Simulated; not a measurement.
# Sn2As4Hg2, r2SCAN: a self-consistent calculation at fixed positions

Program: an electronic-structure code (development build), plane waves with its own PAW datasets. The cell is a known structure type with other elements put in, then strained and with its atoms displaced. It was generated, and needn't be a real material.

## Input

Lengths are in Å, energies in eV and positions fractional. Keys for the starting density, mixing and convergence are left out.

```yaml
crystal:
  lattice:
    - [-0.018156, 6.054445, 0.04548]
    - [6.069792, -0.018156, 0.0304]
    - [2.995418, 2.972664, -6.151473]
  atoms:
    - { symbol: Sn, position: [0.499012, 0.514137, 0.015172] }
    - { symbol: Sn, position: [0.257877, 0.779255, 0.47458] }
    - { symbol: As, position: [0.361309, 0.385344, 0.744681] }
    - { symbol: As, position: [0.655564, 0.137454, 0.220664] }
    - { symbol: As, position: [0.884431, 0.931488, 0.738221] }
    - { symbol: As, position: [0.108084, 0.669358, 0.232114] }
    - { symbol: Hg, position: [0.975612, 0.037118, 0.009768] }
    - { symbol: Hg, position: [0.751559, 0.226498, 0.51913] }
kpoints:
  mp_grid: { grid: [4, 4, 3], shift: [0.0, 0.5, 0.0] }
magnetization:
  spin_polarized: false
scf:
  occupations: { method: gaussian, width: 0.0842 }
  lower_state_search: "off"
hamiltonian:
  pseudopotentials: { kind: paw }
  xc: r2scan
basis:
  ecutwfc: 500
```

## Result

- Free energy: -59189.9264 eV per cell, -7398.7408 eV per atom (its zero depends on the PAW datasets)
- Energy extrapolated to zero smearing: -59189.9264 eV per cell
- Valence electrons: 128
- k-points at the start of the run: 24
- Spin: not polarised

Electrons near each atom are the smooth valence density's integral over a sphere (radii in Å: Sn 1.40, As 1.40, Hg 1.40). The spheres may overlap, only waves up to 11 Å⁻¹ are summed, and the values aren't ionic charges.

| Atom | Electrons |
|---|---|
| Sn 1 | 12.14 |
| Sn 2 | 12.20 |
| As 3 | 14.00 |
| As 4 | 14.37 |
| As 5 | 14.22 |
| As 6 | 14.07 |
| Hg 7 | 18.94 |
| Hg 8 | 18.74 |

Long-wave Fourier components of the smooth valence density, as its integral over the cell times exp(-iG·r), in electrons:

| h k l | d, Å | Re | Im |
|---|---|---|---|
| 0 0 1 | 6.189 | 2.69 | -1.67 |
| 0 1 0 | 5.471 | 14.0 | -10.2 |
| 1 0 0 | 5.471 | 9.24 | 9.47 |
| 0 1 1 | 5.428 | 9.39 | 2.09 |
| 1 0 1 | 5.407 | 5.31 | -3.84 |
| 1 -1 0 | 4.299 | -0.68 | 10.1 |
| 1 1 1 | 4.273 | 0.33 | -1.93 |
| 1 1 0 | 3.546 | 55.3 | 40.8 |
| 1 -1 -1 | 3.537 | 48.4 | -36.1 |
| 1 -1 1 | 3.525 | 32.7 | 45.4 |
| 1 1 2 | 3.488 | 45.1 | -49.5 |
| 1 0 -1 | 3.433 | 4.20 | -0.97 |
| 0 1 -1 | 3.428 | -5.74 | 1.93 |
| 0 1 2 | 3.396 | -1.90 | -8.33 |

This state isn't known to be the ground state.
